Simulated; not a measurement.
# GeZrF6, r2SCAN: a self-consistent calculation at fixed positions

Program: an electronic-structure code (development build), plane waves with its own PAW datasets. The cell is a known structure type with other elements put in, then strained and with its atoms displaced. It was generated, and needn't be a real material.

## Input

Lengths are in Å, energies in eV and positions fractional. Keys for the starting density, mixing and convergence are left out.

```yaml
crystal:
  lattice:
    - [4.729732, 0.016833, 0.053546]
    - [-0.643222, 4.611865, 0.11409]
    - [-0.610273, -0.630548, 4.412042]
  atoms:
    - { symbol: Ge, position: [0.989729, 0.002424, 0.029147] }
    - { symbol: Zr, position: [0.483821, 0.509906, 0.500248] }
    - { symbol: F, position: [0.712217, 0.756948, 0.047334] }
    - { symbol: F, position: [0.091867, 0.743965, 0.757488] }
    - { symbol: F, position: [0.725976, 0.083236, 0.741748] }
    - { symbol: F, position: [0.263843, 0.278347, 0.875188] }
    - { symbol: F, position: [0.270931, 0.924151, 0.292563] }
    - { symbol: F, position: [0.920407, 0.254759, 0.223039] }
kpoints:
  mp_grid: { grid: [4, 4, 4], shift: [0.5, 0.5, 0.0] }
magnetization:
  spin_polarized: false
scf:
  occupations: { method: fermi_dirac }
  lower_state_search: "off"
hamiltonian:
  pseudopotentials: { kind: paw }
  xc: r2scan
basis:
  ecutwfc: 500
```

## Result

- Free energy: -13355.9845 eV per cell, -1669.4981 eV per atom (its zero depends on the PAW datasets)
- Energy extrapolated to zero smearing: -13355.8550 eV per cell
- Valence electrons: 68
- k-points at the start of the run: 32
- Spin: not polarised

Electrons near each atom are the smooth valence density's integral over a sphere (radii in Å: Ge 1.40, Zr 1.40, F 0.96). The spheres may overlap, only waves up to 11 Å⁻¹ are summed, and the values aren't ionic charges.

| Atom | Electrons |
|---|---|
| Ge 1 | 17.38 |
| Zr 2 | 9.73 |
| F 3 | 6.91 |
| F 4 | 6.80 |
| F 5 | 6.82 |
| F 6 | 6.77 |
| F 7 | 6.81 |
| F 8 | 7.05 |

Long-wave Fourier components of the smooth valence density, as its integral over the cell times exp(-iG·r), in electrons:

| h k l | d, Å | Re | Im |
|---|---|---|---|
| 1 0 0 | 4.641 | 10.1 | -0.76 |
| 0 1 0 | 4.585 | 12.8 | 0.16 |
| 0 0 1 | 4.434 | 12.6 | 1.07 |
| 1 -1 0 | 3.534 | 15.0 | 4.17 |
| 1 0 -1 | 3.456 | 15.8 | 6.25 |
| 0 1 -1 | 3.388 | 14.8 | 2.26 |
| 1 1 0 | 3.044 | 13.9 | 0.92 |
| 0 1 1 | 3.019 | 12.8 | -2.77 |
| 1 0 1 | 3.003 | 15.2 | 1.93 |
| 1 -1 -1 | 2.788 | 11.6 | 3.27 |
| 1 -1 1 | 2.740 | 13.0 | 2.78 |
| 1 1 -1 | 2.733 | 14.7 | 3.88 |
| 1 1 1 | 2.333 | -21.3 | -2.17 |
| 2 0 0 | 2.321 | -0.98 | 0.14 |

This state isn't known to be the ground state.
